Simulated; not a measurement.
# O10Ta4, a composed functional: a self-consistent calculation at fixed positions

Program: an electronic-structure code (development build), plane waves with its own PAW datasets. The cell matches entry 1531068 of the Crystallography Open Database, at 1.023 times its volume per atom.

## Input

Lengths are in Å, energies in eV and positions fractional. Keys for the starting density, mixing and convergence are left out.

```yaml
crystal:
  lattice:
    - [6.264862, 0.0, 0.0]
    - [0.0, 3.705308, 0.0]
    - [0.0, 0.0, 7.854003]
  atoms:
    - { symbol: O, position: [0.319, 0.998, 0.0] }
    - { symbol: O, position: [0.681, 0.002, 0.0] }
    - { symbol: O, position: [0.319, 0.002, 0.5] }
    - { symbol: O, position: [0.681, 0.998, 0.5] }
    - { symbol: O, position: [0.5, 0.5, 0.25] }
    - { symbol: O, position: [0.5, 0.5, 0.75] }
    - { symbol: Ta, position: [0.5, 0.5, 0.0] }
    - { symbol: Ta, position: [0.5, 0.5, 0.5] }
    - { symbol: O, position: [0.0, 0.5, 0.0] }
    - { symbol: O, position: [0.0, 0.5, 0.5] }
    - { symbol: Ta, position: [0.0, 0.0, 0.0] }
    - { symbol: Ta, position: [0.0, 0.0, 0.5] }
    - { symbol: O, position: [0.0, 0.0, 0.25] }
    - { symbol: O, position: [0.0, 0.0, 0.75] }
kpoints:
  mp_grid: { grid: [3, 5, 3], shift: [0.0, 0.0, 0.0] }
magnetization:
  spin_polarized: false
scf:
  occupations: { method: fermi_dirac }
  lower_state_search: "off"
hamiltonian:
  pseudopotentials: { kind: paw }
  xc: { exchange: r2scan, correlation: pbesol }
basis:
  ecutwfc: 500
```

## Result

- Free energy: -45538.3748 eV per cell, -3252.7411 eV per atom (its zero depends on the PAW datasets)
- Energy extrapolated to zero smearing: -45538.3705 eV per cell
- Valence electrons: 112
- k-points at the start of the run: 12
- Spin: not polarised

Electrons near each atom are the smooth valence density's integral over a sphere (radii in Å: O 0.95, Ta 1.40). The spheres may overlap, only waves up to 11 Å⁻¹ are summed, and the values aren't ionic charges.

| Atom | Electrons |
|---|---|
| O 1 | 5.82 |
| O 2 | 5.82 |
| O 3 | 5.82 |
| O 4 | 5.82 |
| O 5 | 5.78 |
| O 6 | 5.78 |
| Ta 7 | 11.06 |
| Ta 8 | 11.06 |
| O 9 | 5.97 |
| O 10 | 5.97 |
| Ta 11 | 12.27 |
| Ta 12 | 12.27 |
| O 13 | 5.83 |
| O 14 | 5.83 |

Long-wave Fourier components of the smooth valence density, as its integral over the cell times exp(-iG·r), in electrons:

| h k l | d, Å | Re | Im |
|---|---|---|---|
| 1 0 0 | 6.265 | 2.24 | 0.00 |
| 0 0 2 | 3.927 | 42.1 | 0.00 |
| 0 1 0 | 3.705 | 10.7 | 0.00 |
| 1 0 2 | 3.327 | 1.67 | 0.00 |
| 1 0 -2 | 3.327 | 1.67 | 0.00 |
| 1 1 0 | 3.189 | 28.4 | 0.00 |
| 1 -1 0 | 3.189 | 28.4 | 0.00 |
| 2 0 0 | 3.132 | 43.0 | 0.00 |
| 1 1 1 | 2.955 | 0.21 | 0.00 |
| 1 1 -1 | 2.955 | 0.21 | 0.00 |
| 1 -1 1 | 2.955 | -0.21 | 0.00 |
| 1 -1 -1 | 2.955 | -0.21 | 0.00 |
| 0 1 2 | 2.695 | 8.58 | 0.00 |
| 0 1 -2 | 2.695 | 8.58 | 0.00 |

This state isn't known to be the ground state.
